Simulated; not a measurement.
# Pd12Mo4, a composed functional: a self-consistent calculation at fixed positions

Program: an electronic-structure code (development build), plane waves with its own PAW datasets. The cell is a slab in vacuum. It was generated, and needn't be a real material.

## Input

Lengths are in Å, energies in eV and positions fractional. Keys for the starting density, mixing and convergence are left out.

```yaml
crystal:
  lattice:
    - [5.676329, 0.0, 0.0]
    - [0.44723, 6.318295, 0.0]
    - [0.0, 0.0, 19.389665]
  atoms:
    - { symbol: Pd, position: [0.275263, 0.170964, 0.134405] }
    - { symbol: Pd, position: [0.284186, 0.633633, 0.288892] }
    - { symbol: Pd, position: [0.785497, 0.160177, 0.112325] }
    - { symbol: Pd, position: [0.692945, 0.658086, 0.297614] }
    - { symbol: Pd, position: [0.711628, 0.495058, 0.147008] }
    - { symbol: Pd, position: [0.754748, 0.085623, 0.339136] }
    - { symbol: Pd, position: [0.269342, 0.535217, 0.158073] }
    - { symbol: Pd, position: [0.245085, 0.029779, 0.313369] }
    - { symbol: Pd, position: [0.026323, 0.804247, 0.059888] }
    - { symbol: Pd, position: [0.067107, 0.25424, 0.247483] }
    - { symbol: Pd, position: [0.525444, 0.427832, 0.037247] }
    - { symbol: Pd, position: [0.448277, 0.905747, 0.204623] }
    - { symbol: Mo, position: [0.987061, 0.437265, 0.024091] }
    - { symbol: Mo, position: [0.011797, 0.904745, 0.209813] }
    - { symbol: Mo, position: [0.524224, 0.812587, 0.04891] }
    - { symbol: Mo, position: [0.528467, 0.305052, 0.23076] }
kpoints:
  mp_grid: { grid: [3, 3, 1], shift: [0.0, 0.5, 0.0] }
magnetization:
  spin_polarized: false
scf:
  occupations: { method: fermi_dirac }
  lower_state_search: "off"
hamiltonian:
  pseudopotentials: { kind: paw }
  xc: { exchange: { slater: 0.66, rpbe: 0.34 }, correlation: pbesol }
basis:
  ecutwfc: 420
```

## Result

- Free energy: -101807.1522 eV per cell, -6362.9470 eV per atom (its zero depends on the PAW datasets)
- Energy extrapolated to zero smearing: -101806.7965 eV per cell
- Valence electrons: 272
- k-points at the start of the run: 5
- Spin: not polarised

Electrons near each atom are the smooth valence density's integral over a sphere (radii in Å: Pd 1.40, Mo 1.40). The spheres may overlap, only waves up to 11 Å⁻¹ are summed, and the values aren't ionic charges.

| Atom | Electrons |
|---|---|
| Pd 1 | 17.73 |
| Pd 2 | 17.52 |
| Pd 3 | 17.59 |
| Pd 4 | 17.23 |
| Pd 5 | 17.82 |
| Pd 6 | 17.05 |
| Pd 7 | 17.67 |
| Pd 8 | 17.77 |
| Pd 9 | 17.25 |
| Pd 10 | 17.92 |
| Pd 11 | 17.45 |
| Pd 12 | 17.69 |
| Mo 13 | 12.32 |
| Mo 14 | 12.61 |
| Mo 15 | 12.24 |
| Mo 16 | 12.84 |

Long-wave Fourier components of the smooth valence density, as its integral over the cell times exp(-iG·r), in electrons:

| h k l | d, Å | Re | Im |
|---|---|---|---|
| 0 0 1 | 19.390 | 90.8 | -198 |
| 0 0 2 | 9.695 | -64.6 | -71.1 |
| 0 0 3 | 6.463 | 13.7 | 1.53 |
| 0 1 0 | 6.318 | -2.26 | -7.49 |
| 0 1 1 | 6.007 | -32.1 | -12.5 |
| 0 1 -1 | 6.007 | -17.0 | 5.31 |
| 1 0 0 | 5.662 | -13.0 | -8.84 |
| 1 0 1 | 5.435 | -17.2 | 11.7 |
| 1 0 -1 | 5.435 | 11.2 | -11.1 |
| 0 1 2 | 5.293 | -30.5 | 24.1 |
| 0 1 -2 | 5.293 | -8.49 | -14.4 |
| 1 0 2 | 4.889 | 1.71 | 27.5 |
| 1 0 -2 | 4.889 | 13.4 | 18.5 |
| 0 0 4 | 4.847 | 11.5 | -50.4 |

This state isn't known to be the ground state.
